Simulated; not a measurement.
# S8Pd2P2Na2, PBE: a self-consistent calculation at fixed positions

Program: an electronic-structure code (development build), plane waves with its own PAW datasets. The cell is strained, with displaced atoms. It was generated, and needn't be a real material.

## Input

Lengths are in Å, energies in eV and positions fractional. Keys for the starting density, mixing and convergence are left out.

```yaml
crystal:
  lattice:
    - [-0.106855, 7.588346, -0.081874]
    - [7.219604, -0.106855, -0.031834]
    - [3.583015, 3.809264, -6.012798]
  atoms:
    - { symbol: S, position: [0.279403, 0.498539, 0.737778] }
    - { symbol: S, position: [0.489153, 0.003889, 0.719321] }
    - { symbol: S, position: [0.987204, 0.778619, 0.71577] }
    - { symbol: S, position: [0.780733, 0.282105, 0.722219] }
    - { symbol: S, position: [0.177961, 0.669463, 0.297175] }
    - { symbol: S, position: [0.997814, 0.192267, 0.276712] }
    - { symbol: S, position: [0.545037, 0.00229, 0.245814] }
    - { symbol: S, position: [0.717129, 0.5238, 0.265899] }
    - { symbol: Pd, position: [0.022577, 0.459879, 0.017582] }
    - { symbol: Pd, position: [0.473575, 0.97909, 0.021632] }
    - { symbol: P, position: [0.245531, 0.770494, 0.476531] }
    - { symbol: P, position: [0.765076, 0.286051, 0.479337] }
    - { symbol: Na, position: [0.224863, 0.245318, 0.520025] }
    - { symbol: Na, position: [0.715761, 0.692871, 0.563172] }
kpoints:
  mp_grid: { grid: [3, 3, 3], shift: [0.5, 0.5, 0.5] }
magnetization:
  spin_polarized: false
scf:
  occupations: { method: fermi_dirac }
  lower_state_search: "off"
hamiltonian:
  pseudopotentials: { kind: paw }
  xc: pbe
basis:
  ecutwfc: 420
```

## Result

- Free energy: -25650.9762 eV per cell, -1832.2126 eV per atom (its zero depends on the PAW datasets)
- Energy extrapolated to zero smearing: -25650.9741 eV per cell
- Valence electrons: 112
- k-points at the start of the run: 14
- Spin: not polarised

Electrons near each atom are the smooth valence density's integral over a sphere (radii in Å: S 1.32, Pd 1.40, P 1.39, Na 1.40). The spheres may overlap, only waves up to 11 Å⁻¹ are summed, and the values aren't ionic charges.

| Atom | Electrons |
|---|---|
| S 1 | 5.70 |
| S 2 | 5.45 |
| S 3 | 5.46 |
| S 4 | 5.57 |
| S 5 | 5.44 |
| S 6 | 5.77 |
| S 7 | 5.55 |
| S 8 | 5.49 |
| Pd 9 | 18.00 |
| Pd 10 | 17.70 |
| P 11 | 5.33 |
| P 12 | 5.60 |
| Na 13 | 8.17 |
| Na 14 | 8.20 |

Long-wave Fourier components of the smooth valence density, as the integral over the cell of the density times exp(-iG·r), in electrons:

| h k l | d, Å | Re | Im |
|---|---|---|---|
| 1 0 1 | 6.463 | -2.37 | -5.39 |
| 1 0 0 | 6.333 | 1.39 | -3.21 |
| 0 1 1 | 6.198 | 1.94 | -2.85 |
| 0 1 0 | 6.147 | -3.25 | -2.11 |
| 0 0 1 | 5.955 | 2.97 | -0.70 |
| 1 -1 0 | 5.306 | -33.9 | 5.41 |
| 1 1 1 | 5.154 | -33.5 | -0.20 |
| 1 -1 1 | 3.979 | -31.3 | 12.5 |
| 1 -1 -1 | 3.944 | -35.4 | -0.76 |
| 1 1 2 | 3.940 | -35.3 | 3.22 |
| 1 1 0 | 3.855 | -34.0 | -9.10 |
| 2 0 1 | 3.792 | 35.2 | -1.07 |
| 0 2 1 | 3.609 | 36.1 | 6.68 |
| 1 0 2 | 3.550 | 4.07 | -4.16 |

This state isn't known to be the ground state.
